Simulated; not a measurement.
# Tb2O2Br2, PBE: a self-consistent calculation at fixed positions

Program: an electronic-structure code (development build), plane waves with its own PAW datasets. The cell is a known structure type with other elements put in, at an estimated volume. It was generated, and needn't be a real material.

## Input

Lengths are in Å, energies in eV and positions fractional. Keys for the starting density, mixing and convergence are left out.

```yaml
crystal:
  lattice:
    - [4.034392, 0.0, 0.0]
    - [0.0, 4.034392, 0.0]
    - [0.0, 0.0, 7.651988]
  atoms:
    - { symbol: Tb, position: [0.0, 0.5, 0.16], spin: 6, spin_axis: [-0.07553, -0.02296, -0.99688] }
    - { symbol: Tb, position: [0.5, 0.0, 0.84], spin: 6, spin_axis: [-0.35629, -0.35576, -0.864] }
    - { symbol: O, position: [0.0, 0.0, 0.0] }
    - { symbol: O, position: [0.5, 0.5, 0.0] }
    - { symbol: Br, position: [0.0, 0.5, 0.64] }
    - { symbol: Br, position: [0.5, 0.0, 0.36] }
kpoints:
  mp_grid: { grid: [5, 5, 3], shift: [0.0, 0.0, 0.5] }
magnetization:
  noncollinear: true
  spin_orbit: false
scf:
  occupations: { method: fermi_dirac, width: 0.0583 }
hamiltonian:
  pseudopotentials: { kind: paw }
  xc: pbe
basis:
  ecutwfc: 420
```

## Result

- Free energy: -26600.3226 eV per cell, -4433.3871 eV per atom (its zero depends on the PAW datasets)
- Energy extrapolated to zero smearing: -26600.2431 eV per cell
- Valence electrons: 64
- k-points at the start of the run: 12
- Spin: spinor wavefunctions
- Total spin moment of the cell: about (-2.6, -2.3, -11.2) μB

Electrons near each atom are the smooth valence density's integral over a sphere (radii in Å: Tb 1.40, O 0.95, Br 1.40). The spheres may overlap, only waves up to 11 Å⁻¹ are summed, and the values aren't ionic charges. The spin moments are the program's own, under a smooth weight round each atom that overlaps its neighbours', so an atom can show some of a neighbour's spin and they needn't add up to the total.

| Atom | Electrons | Spin moment (x, y, z), μB |
|---|---|---|
| Tb 1 | 16.64 | -0.43, -0.14, -5.68 |
| Tb 2 | 16.64 | -2.03, -2.02, -4.93 |
| O 3 | 5.66 | -0.04, -0.03, -0.16 |
| O 4 | 5.66 | -0.04, -0.03, -0.16 |
| Br 5 | 6.10 | 0.00, 0.00, -0.01 |
| Br 6 | 6.10 | 0.00, 0.00, -0.01 |

Long-wave Fourier components of the smooth valence density, as its integral over the cell times exp(-iG·r), in electrons:

| h k l | d, Å | Re | Im |
|---|---|---|---|
| 0 0 1 | 7.652 | 22.2 | 0.00 |
| 0 0 2 | 3.826 | -2.61 | 0.00 |
| 0 1 1 | 3.569 | 0.00 | 15.9 |
| 0 1 -1 | 3.569 | 0.00 | -15.9 |
| 1 0 1 | 3.569 | 0.00 | -15.9 |
| 1 0 -1 | 3.569 | 0.00 | 15.9 |
| 1 1 0 | 2.853 | -18.5 | 0.00 |
| 1 -1 0 | 2.853 | -18.5 | 0.00 |
| 0 1 2 | 2.776 | 0.00 | 24.5 |
| 0 1 -2 | 2.776 | 0.00 | -24.5 |
| 1 0 2 | 2.776 | 0.00 | -24.5 |
| 1 0 -2 | 2.776 | 0.00 | 24.5 |
| 0 0 3 | 2.551 | -8.56 | 0.00 |
| 1 1 2 | 2.287 | 15.5 | 0.00 |

A later search on this cell and these settings reached a state 8.8 meV per atom lower, so the state above isn't the ground state. An open f shell has many self-consistent states, and a run often ends in a higher one.
